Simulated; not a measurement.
# Tb2RuC4, r2SCAN: a self-consistent calculation at fixed positions

Program: an electronic-structure code (development build), plane waves with its own PAW datasets. The cell is a known structure type with other elements put in, at an estimated volume. It was generated, and needn't be a real material.

## Input

Lengths are in Å, energies in eV and positions fractional. Keys for the starting density, mixing and convergence are left out.

```yaml
crystal:
  lattice:
    - [0.0, 3.69999486, 0.0]
    - [3.69999486, 0.0, 0.0]
    - [1.84999743, 1.84999743, -6.08856136]
  atoms:
    - { symbol: Tb, position: [0.3526, 0.3526, 0.2948], spin: 6.0 }
    - { symbol: Tb, position: [0.6474, 0.6474, 0.7052], spin: -6.0 }
    - { symbol: Ru, position: [0.0, 0.0, 0.0], spin: 2.0 }
    - { symbol: C, position: [0.5, 0.0, 0.0] }
    - { symbol: C, position: [0.0, 0.5, 0.0] }
    - { symbol: C, position: [0.1625, 0.1625, 0.675] }
    - { symbol: C, position: [0.8375, 0.8375, 0.325] }
kpoints:
  mp_grid: { grid: [5, 5, 3], shift: [0.0, 0.0, 0.0] }
magnetization:
  spin_polarized: true
scf:
  occupations: { method: fermi_dirac, width: 0.0154 }
hamiltonian:
  pseudopotentials: { kind: paw }
  xc: r2scan
basis:
  ecutwfc: 500
```

## Result

- Free energy: -26806.4666 eV per cell, -3829.4952 eV per atom (its zero depends on the PAW datasets)
- Energy extrapolated to zero smearing: -26806.4650 eV per cell
- Valence electrons: 70
- k-points at the start of the run: 38 (the crystal's symmetry wasn't imposed)
- Spin: collinear
- Total spin moment of the cell: about 0.0 μB

Electrons near each atom are the smooth valence density's integral over a sphere (radii in Å: Tb 1.40, Ru 1.40, C 1.06). The spheres may overlap, only waves up to 11 Å⁻¹ are summed, and the values aren't ionic charges. The spin moments are the program's own, from other spheres that don't overlap.

| Atom | Electrons | Spin moment, μB |
|---|---|---|
| Tb 1 | 16.91 | 6.07 |
| Tb 2 | 16.91 | -6.07 |
| Ru 3 | 17.07 | 0.00 |
| C 4 | 4.16 | 0.00 |
| C 5 | 4.16 | 0.00 |
| C 6 | 3.77 | 0.02 |
| C 7 | 3.77 | -0.02 |

Long-wave Fourier components of the smooth valence density, as its integral over the cell times exp(-iG·r), in electrons:

| h k l | d, Å | Re | Im |
|---|---|---|---|
| 0 0 1 | 6.089 | 8.52 | 0.00 |
| 0 1 0 | 3.540 | -1.72 | 0.00 |
| 0 1 1 | 3.540 | -1.73 | 0.00 |
| 1 0 0 | 3.540 | -1.73 | 0.00 |
| 1 0 1 | 3.540 | -1.73 | 0.00 |
| 0 0 2 | 3.044 | -7.79 | 0.00 |
| 0 1 2 | 2.734 | 24.3 | 0.00 |
| 0 1 -1 | 2.734 | 24.3 | 0.00 |
| 1 0 2 | 2.734 | 24.3 | 0.00 |
| 1 0 -1 | 2.734 | 24.3 | 0.00 |
| 1 1 1 | 2.616 | 28.8 | 0.00 |
| 1 -1 0 | 2.616 | 28.8 | 0.00 |
| 1 1 0 | 2.404 | -2.86 | 0.00 |
| 1 1 2 | 2.404 | -2.86 | 0.00 |

This state isn't known to be the ground state. An open f shell has many self-consistent states, and a run often ends in a higher one.
